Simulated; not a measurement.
# As2Si2Cs2, PBE: a self-consistent calculation at fixed positions

Program: an electronic-structure code (development build), plane waves with its own PAW datasets. The cell is a known structure type with other elements put in, at an estimated volume. It was generated, and needn't be a real material.

## Input

Lengths are in Å, energies in eV and positions fractional. Keys for the starting density, mixing and convergence are left out.

```yaml
crystal:
  lattice:
    - [4.074399, 0.0, 0.0]
    - [0.0, 4.074399, 0.0]
    - [0.0, 0.0, 8.961082]
  atoms:
    - { symbol: As, position: [0.0, 0.0, 0.0] }
    - { symbol: As, position: [0.5, 0.5, 0.0] }
    - { symbol: Si, position: [0.0, 0.5, 0.635] }
    - { symbol: Si, position: [0.5, 0.0, 0.365] }
    - { symbol: Cs, position: [0.0, 0.5, 0.284] }
    - { symbol: Cs, position: [0.5, 0.0, 0.716] }
kpoints:
  mp_grid: { grid: [5, 5, 2], shift: [0.0, 0.0, 0.5] }
magnetization:
  spin_polarized: false
scf:
  occupations: { method: fermi_dirac }
  lower_state_search: "off"
hamiltonian:
  pseudopotentials: { kind: paw }
  xc: pbe
basis:
  ecutwfc: 420
```

## Result

- Free energy: -22317.1383 eV per cell, -3719.5230 eV per atom (its zero depends on the PAW datasets)
- Energy extrapolated to zero smearing: -22317.0292 eV per cell
- Valence electrons: 56
- k-points at the start of the run: 6
- Spin: not polarised

Electrons near each atom are the smooth valence density's integral over a sphere (radii in Å: As 1.40, Si 1.40, Cs 1.40). The spheres may overlap, only waves up to 11 Å⁻¹ are summed, and the values aren't ionic charges.

| Atom | Electrons |
|---|---|
| As 1 | 13.81 |
| As 2 | 13.81 |
| Si 3 | 2.89 |
| Si 4 | 2.89 |
| Cs 5 | 6.84 |
| Cs 6 | 6.84 |

Long-wave Fourier components of the smooth valence density, as its integral over the cell times exp(-iG·r), in electrons:

| h k l | d, Å | Re | Im |
|---|---|---|---|
| 0 0 1 | 8.961 | 20.6 | 0.00 |
| 0 0 2 | 4.481 | 14.3 | 0.00 |
| 0 1 1 | 3.709 | 0.00 | 5.78 |
| 0 1 -1 | 3.709 | 0.00 | -5.78 |
| 1 0 1 | 3.709 | 0.00 | -5.78 |
| 1 0 -1 | 3.709 | 0.00 | 5.78 |
| 0 1 2 | 3.014 | 0.00 | -0.49 |
| 0 1 -2 | 3.014 | 0.00 | 0.49 |
| 1 0 2 | 3.014 | 0.00 | 0.49 |
| 1 0 -2 | 3.014 | 0.00 | -0.49 |
| 0 0 3 | 2.987 | 24.8 | 0.00 |
| 1 1 0 | 2.881 | 12.4 | 0.00 |
| 1 -1 0 | 2.881 | 12.4 | 0.00 |
| 1 1 1 | 2.743 | 20.8 | 0.00 |

This state isn't known to be the ground state.
